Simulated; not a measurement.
# HoNiSb, a composed functional: a self-consistent calculation at fixed positions

Program: an electronic-structure code (development build), plane waves with its own PAW datasets. The cell matches entry 1537832 of the Crystallography Open Database, at 1.027 times its volume per atom.

## Input

Lengths are in Å, energies in eV and positions fractional. Keys for the starting density, mixing and convergence are left out.

```yaml
crystal:
  lattice:
    - [0.0, 3.173464, 3.173464]
    - [3.173464, 0.0, 3.173464]
    - [3.173464, 3.173464, 0.0]
  atoms:
    - { symbol: Ho, position: [0.5, 0.5, 0.5] }
    - { symbol: Ni, position: [0.25, 0.25, 0.25] }
    - { symbol: Sb, position: [0.0, 0.0, 0.0] }
kpoints:
  mp_grid: { grid: [3, 3, 3], shift: [0, 0, 0] }
magnetization:
  spin_polarized: false
scf:
  occupations: { method: fermi_dirac }
hamiltonian:
  pseudopotentials: { kind: paw }
  xc:
    exchange: pbe
    correlation: pbe
    exx: { coeff: 0.456, omega: 0.294 }
basis:
  ecutwfc: 420
```

## Result

The hybrid ran on the mesh above. Its free energy and density were then corrected to a 5×5×5 mesh, by adding the change that a PBE run showed between the two meshes.

- Free energy: -23646.8299 eV per cell, -7882.2766 eV per atom (its zero depends on the PAW datasets)
- Valence electrons: 54
- Spin: not polarised

Electrons near each atom are the smooth valence density's integral over a sphere (radii in Å: Ho 1.40, Ni 1.38, Sb 1.40). The spheres may overlap, only waves up to 11 Å⁻¹ are summed, and the values aren't ionic charges.

| Atom | Electrons |
|---|---|
| Ho 1 | 18.80 |
| Ni 2 | 17.91 |
| Sb 3 | 13.29 |

Long-wave Fourier components of the smooth valence density, as its integral over the cell times exp(-iG·r), in electrons:

| h k l | d, Å | Re | Im |
|---|---|---|---|
| 0 0 1 | 3.664 | -4.77 | -15.0 |
| 0 1 0 | 3.664 | -4.77 | -15.0 |
| 1 0 0 | 3.664 | -4.76 | -15.0 |
| 1 1 1 | 3.664 | -4.77 | 15.0 |
| 0 1 1 | 3.174 | 9.04 | 0.00 |
| 1 0 1 | 3.174 | 9.06 | 0.00 |
| 1 1 0 | 3.174 | 9.06 | 0.00 |
| 0 1 -1 | 2.244 | 28.7 | 0.00 |
| 1 0 -1 | 2.244 | 28.7 | 0.00 |
| 1 1 2 | 2.244 | 28.7 | 0.00 |
| 1 2 1 | 2.244 | 28.7 | 0.00 |
| 1 -1 0 | 2.244 | 28.7 | 0.00 |
| 2 1 1 | 2.244 | 28.7 | 0.00 |
| 1 1 -1 | 1.914 | -3.29 | -10.1 |

A later search on this cell and these settings reached a state 327 meV per atom lower, so the state above isn't the ground state.
